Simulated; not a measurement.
# BaDyMnCoO5, a composed functional: a self-consistent calculation at fixed positions

Program: an electronic-structure code (development build), plane waves with its own PAW datasets. The cell is a crystal's, with a point defect. It was generated, and needn't be a real material.

## Input

Lengths are in Å, energies in eV and positions fractional. Keys for the starting density, mixing and convergence are left out.

```yaml
crystal:
  lattice:
    - [-0.154768, 5.667659, 0.079291]
    - [3.473106, -0.100233, 0.046996]
    - [1.587118, 2.704983, -5.616124]
  atoms:
    - { symbol: Ba, position: [0.999731, 0.004358, 0.995417] }
    - { symbol: Dy, position: [0.706098, 0.198961, 0.591788] }
    - { symbol: Mn, position: [0.298717, 0.794877, 0.404943] }
    - { symbol: Co, position: [0.511643, 0.504736, 0.99234] }
    - { symbol: O, position: [0.501086, 0.999151, 0.999836] }
    - { symbol: O, position: [0.110786, 0.355492, 0.290597] }
    - { symbol: O, position: [0.589336, 0.340966, 0.294207] }
    - { symbol: O, position: [0.889281, 0.642828, 0.703723] }
    - { symbol: O, position: [0.403002, 0.654825, 0.701908] }
kpoints:
  mp_grid: { grid: [4, 5, 3], shift: [0.0, 0.0, 0.5] }
magnetization:
  spin_polarized: false
scf:
  occupations: { method: fermi_dirac }
  lower_state_search: "off"
hamiltonian:
  pseudopotentials: { kind: paw }
  xc: { exchange: { rpw86: 0.8, b88: 0.2 }, correlation: lda }
basis:
  ecutwfc: 420
```

## Result

- Free energy: -28827.9617 eV per cell, -3203.1069 eV per atom (its zero depends on the PAW datasets)
- Energy extrapolated to zero smearing: -28827.6735 eV per cell
- Valence electrons: 92
- k-points at the start of the run: 31
- Spin: not polarised

Electrons near each atom are the smooth valence density's integral over a sphere (radii in Å: Ba 1.40, Dy 1.40, Mn 1.40, Co 1.39, O 0.95). The spheres may overlap, only waves up to 11 Å⁻¹ are summed, and the values aren't ionic charges.

| Atom | Electrons |
|---|---|
| Ba 1 | 7.45 |
| Dy 2 | 18.15 |
| Mn 3 | 14.10 |
| Co 4 | 17.82 |
| O 5 | 5.91 |
| O 6 | 5.65 |
| O 7 | 5.66 |
| O 8 | 5.72 |
| O 9 | 5.70 |

Long-wave Fourier components of the smooth valence density, as its integral over the cell times exp(-iG·r), in electrons:

| h k l | d, Å | Re | Im |
|---|---|---|---|
| 0 0 1 | 5.676 | -3.49 | 2.77 |
| 1 0 0 | 5.124 | -23.0 | 4.53 |
| 1 0 1 | 5.007 | -23.1 | -2.65 |
| 0 1 0 | 3.342 | -8.23 | -2.16 |
| 0 1 1 | 3.292 | -9.30 | 2.19 |
| 1 0 -1 | 3.189 | 5.87 | -0.64 |
| 1 0 2 | 3.104 | 5.16 | 1.64 |
| 1 -1 0 | 3.035 | -11.4 | 0.44 |
| 1 1 1 | 2.885 | -9.88 | -0.93 |
| 0 0 2 | 2.838 | 13.4 | -0.93 |
| 2 0 1 | 2.829 | 24.2 | -2.29 |
| 1 -1 1 | 2.686 | 28.0 | -1.34 |
| 1 -1 -1 | 2.667 | 28.0 | -0.61 |
| 1 1 0 | 2.612 | 26.9 | 0.08 |

This state isn't known to be the ground state.
